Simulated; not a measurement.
# PdN2C2Se2, a composed functional: a self-consistent calculation at fixed positions

Program: an electronic-structure code (development build), plane waves with its own PAW datasets. The cell is a known structure type with other elements put in, at an estimated volume. It was generated, and needn't be a real material.

## Input

Lengths are in Å, energies in eV and positions fractional. Keys for the starting density, mixing and convergence are left out.

```yaml
crystal:
  lattice:
    - [0.0, 3.855055, 0.0]
    - [5.596354, -1.927528, 0.0]
    - [1.975028, 0.0, -6.260555]
  atoms:
    - { symbol: Pd, position: [0.0, 0.0, 0.0] }
    - { symbol: "N", position: [0.8675, 0.735, 0.8301] }
    - { symbol: "N", position: [0.1325, 0.265, 0.1699] }
    - { symbol: C, position: [0.7633, 0.5266, 0.7914] }
    - { symbol: C, position: [0.2367, 0.4734, 0.2086] }
    - { symbol: Se, position: [0.6222, 0.2444, 0.7457] }
    - { symbol: Se, position: [0.3778, 0.7556, 0.2543] }
kpoints:
  mp_grid: { grid: [5, 4, 3], shift: [0.5, 0.5, 0.5] }
magnetization:
  spin_polarized: false
scf:
  occupations: { method: fermi_dirac }
  lower_state_search: "off"
hamiltonian:
  pseudopotentials: { kind: paw }
  xc: { exchange: r2scan, correlation: pbe }
basis:
  ecutwfc: 500
```

## Result

- Free energy: -19209.6058 eV per cell, -2744.2294 eV per atom (its zero depends on the PAW datasets)
- Energy extrapolated to zero smearing: -19209.5376 eV per cell
- Valence electrons: 68
- k-points at the start of the run: 30
- Spin: not polarised

Electrons near each atom are the smooth valence density's integral over a sphere (radii in Å: Pd 1.40, N 1.02, C 1.06, Se 1.40). The spheres may overlap, only waves up to 11 Å⁻¹ are summed, and the values aren't ionic charges.

| Atom | Electrons |
|---|---|
| Pd 1 | 17.30 |
| N 2 | 5.13 |
| N 3 | 5.13 |
| C 4 | 4.53 |
| C 5 | 4.53 |
| Se 6 | 15.47 |
| Se 7 | 15.47 |

Long-wave Fourier components of the smooth valence density, as its integral over the cell times exp(-iG·r), in electrons:

| h k l | d, Å | Re | Im |
|---|---|---|---|
| 0 0 1 | 6.261 | 21.4 | 0.00 |
| 0 1 0 | 5.337 | 9.12 | 0.00 |
| 0 1 1 | 4.844 | 31.4 | 0.00 |
| 1 0 0 | 3.626 | 1.44 | 0.00 |
| 1 -1 0 | 3.626 | 1.44 | 0.00 |
| 0 1 -1 | 3.566 | -5.12 | 0.00 |
| 1 -1 -1 | 3.287 | -9.95 | 0.00 |
| 1 0 1 | 3.287 | -9.95 | 0.00 |
| 0 1 2 | 3.144 | 8.20 | 0.00 |
| 0 0 2 | 3.130 | -17.8 | 0.00 |
| 1 0 -1 | 3.007 | 37.9 | 0.00 |
| 1 -1 1 | 3.007 | 37.9 | 0.00 |
| 0 2 1 | 2.774 | 13.3 | 0.00 |
| 0 2 0 | 2.668 | -12.0 | 0.00 |

This state isn't known to be the ground state.
